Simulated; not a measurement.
# IAs4O6K, r2SCAN: a self-consistent calculation at fixed positions

Program: an electronic-structure code (development build), plane waves with its own PAW datasets. The cell matches entry 1528505 of the Crystallography Open Database, at 0.965 times its volume per atom.

## Input

Lengths are in Å, energies in eV and positions fractional. Keys for the starting density, mixing and convergence are left out.

```yaml
crystal:
  lattice:
    - [5.20783978, 0.0, 0.0]
    - [-2.60391989, 4.51011771, 0.0]
    - [0.0, 0.0, 9.04899219]
  atoms:
    - { symbol: I, position: [0.0, 0.0, 0.0] }
    - { symbol: As, position: [0.3333, 0.6667, 0.215] }
    - { symbol: As, position: [0.6666, 0.3333, 0.215] }
    - { symbol: As, position: [0.3333, 0.6667, 0.785] }
    - { symbol: As, position: [0.6667, 0.3334, 0.785] }
    - { symbol: O, position: [0.5, 0.0, 0.323] }
    - { symbol: O, position: [0.5, 0.5, 0.323] }
    - { symbol: O, position: [0.0, 0.5, 0.323] }
    - { symbol: O, position: [0.0, 0.5, 0.677] }
    - { symbol: O, position: [0.5, 0.5, 0.677] }
    - { symbol: O, position: [0.5, 0.0, 0.677] }
    - { symbol: K, position: [0.0, 0.0, 0.5] }
kpoints:
  mp_grid: { grid: [4, 4, 2], shift: [0.0, 0.0, 0.0] }
magnetization:
  spin_polarized: false
scf:
  occupations: { method: fermi_dirac, width: 0.1316 }
  lower_state_search: "off"
hamiltonian:
  pseudopotentials: { kind: paw }
  xc: r2scan
basis:
  ecutwfc: 500
```

## Result

- Free energy: -31941.0516 eV per cell, -2661.7543 eV per atom (its zero depends on the PAW datasets)
- Energy extrapolated to zero smearing: -31941.0516 eV per cell
- Valence electrons: 122
- k-points at the start of the run: 14
- Spin: not polarised

Electrons near each atom are the smooth valence density's integral over a sphere (radii in Å: I 1.40, As 1.40, O 0.95, K 1.40). The spheres may overlap, only waves up to 11 Å⁻¹ are summed, and the values aren't ionic charges.

| Atom | Electrons |
|---|---|
| I 1 | 15.12 |
| As 2 | 15.15 |
| As 3 | 15.15 |
| As 4 | 15.15 |
| As 5 | 15.15 |
| O 6 | 5.83 |
| O 7 | 5.83 |
| O 8 | 5.83 |
| O 9 | 5.83 |
| O 10 | 5.83 |
| O 11 | 5.83 |
| K 12 | 7.79 |

Long-wave Fourier components of the smooth valence density, as the integral over the cell of the density times exp(-iG·r), in electrons:

| h k l | d, Å | Re | Im |
|---|---|---|---|
| 0 0 1 | 9.049 | 4.54 | 0.00 |
| 0 0 2 | 4.524 | -42.6 | 0.00 |
| 1 -1 0 | 4.510 | -14.9 | -0.01 |
| 0 1 0 | 4.510 | -14.9 | 0.00 |
| 1 0 0 | 4.510 | -14.9 | 0.00 |
| 1 -1 1 | 4.037 | 5.63 | 0.00 |
| 1 -1 -1 | 4.037 | 5.63 | 0.00 |
| 0 1 1 | 4.037 | 5.63 | -0.01 |
| 0 1 -1 | 4.037 | 5.64 | 0.01 |
| 1 0 1 | 4.037 | 5.63 | 0.01 |
| 1 0 -1 | 4.037 | 5.64 | -0.01 |
| 1 -1 2 | 3.194 | 40.0 | 0.01 |
| 1 -1 -2 | 3.194 | 40.0 | 0.01 |
| 0 1 2 | 3.194 | 40.0 | -0.01 |

This state isn't known to be the ground state.
